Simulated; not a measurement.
# O10Rb2Ta3Cs, a composed functional: a self-consistent calculation at fixed positions

Program: an electronic-structure code (development build), plane waves with its own PAW datasets. The cell is a crystal's, with a point defect. It was generated, and needn't be a real material.

## Input

Lengths are in Å, energies in eV and positions fractional. Keys for the starting density, mixing and convergence are left out.

```yaml
crystal:
  lattice:
    - [4.020114, 0.04651, 0.057938]
    - [0.04651, 4.068402, -0.057922]
    - [0.230857, -0.230793, 16.630294]
  atoms:
    - { symbol: O, position: [0.004054, 0.483107, 0.263413] }
    - { symbol: O, position: [0.500471, 0.000798, 0.257894] }
    - { symbol: O, position: [0.97526, 0.480661, 0.746091] }
    - { symbol: O, position: [0.493271, 0.996339, 0.744694] }
    - { symbol: Rb, position: [0.503417, 0.486068, 0.149953] }
    - { symbol: Rb, position: [0.502541, 0.515513, 0.860148] }
    - { symbol: Ta, position: [0.002813, 0.996138, 0.393622] }
    - { symbol: O, position: [0.000769, 0.00575, 0.601773] }
    - { symbol: Cs, position: [0.516622, 0.508119, 0.498852] }
    - { symbol: O, position: [0.996502, 0.992288, 0.276253] }
    - { symbol: Ta, position: [0.0126, 0.989515, 0.721217] }
    - { symbol: O, position: [0.008784, 0.016819, 0.128078] }
    - { symbol: O, position: [0.998198, 0.969086, 0.87076] }
    - { symbol: O, position: [0.00403, 0.502335, 0.002849] }
    - { symbol: O, position: [0.506445, 0.991688, 0.998821] }
    - { symbol: Ta, position: [0.995694, 0.020055, 0.002237] }
kpoints:
  mp_grid: { grid: [5, 5, 1], shift: [0.5, 0.0, 0.0] }
magnetization:
  spin_polarized: false
scf:
  occupations: { method: gaussian, width: 0.2168 }
  lower_state_search: "off"
hamiltonian:
  pseudopotentials: { kind: paw }
  xc: { exchange: r2scan, correlation: pbesol }
total_charge: 2
basis:
  ecutwfc: 500
```

## Result

- Free energy: -47835.8337 eV per cell, -2989.7396 eV per atom (its zero depends on the PAW datasets)
- Energy extrapolated to zero smearing: -47835.6196 eV per cell
- Valence electrons: 124
- k-points at the start of the run: 13
- Spin: not polarised

Electrons near each atom are the smooth valence density's integral over a sphere (radii in Å: O 0.95, Rb 1.40, Ta 1.40, Cs 1.40). The spheres may overlap, only waves up to 11 Å⁻¹ are summed, and the values aren't ionic charges.

| Atom | Electrons |
|---|---|
| O 1 | 5.19 |
| O 2 | 5.19 |
| O 3 | 5.65 |
| O 4 | 5.68 |
| Rb 5 | 7.50 |
| Rb 6 | 7.53 |
| Ta 7 | 10.73 |
| O 8 | 5.55 |
| Cs 9 | 6.64 |
| O 10 | 5.37 |
| Ta 11 | 11.08 |
| O 12 | 5.41 |
| O 13 | 5.47 |
| O 14 | 5.68 |
| O 15 | 5.69 |
| Ta 16 | 11.26 |

Long-wave Fourier components of the smooth valence density, as its integral over the cell times exp(-iG·r), in electrons:

| h k l | d, Å | Re | Im |
|---|---|---|---|
| 0 0 1 | 16.620 | 15.9 | 1.75 |
| 0 0 2 | 8.310 | -8.93 | 4.02 |
| 0 0 3 | 5.540 | 11.1 | -7.43 |
| 0 0 4 | 4.155 | 21.4 | 2.44 |
| 0 1 0 | 4.066 | 29.1 | -0.27 |
| 1 0 0 | 4.018 | 28.9 | 0.53 |
| 0 1 -1 | 3.976 | 1.91 | -2.12 |
| 1 0 1 | 3.932 | -0.43 | 1.26 |
| 0 1 1 | 3.924 | -2.09 | 0.84 |
| 1 0 -1 | 3.880 | 0.02 | -1.17 |
| 0 1 -2 | 3.695 | -0.14 | -0.94 |
| 1 0 2 | 3.659 | -2.88 | 1.87 |
| 0 1 2 | 3.612 | -5.33 | 0.74 |
| 1 0 -2 | 3.577 | -2.01 | -0.53 |

This state isn't known to be the ground state.
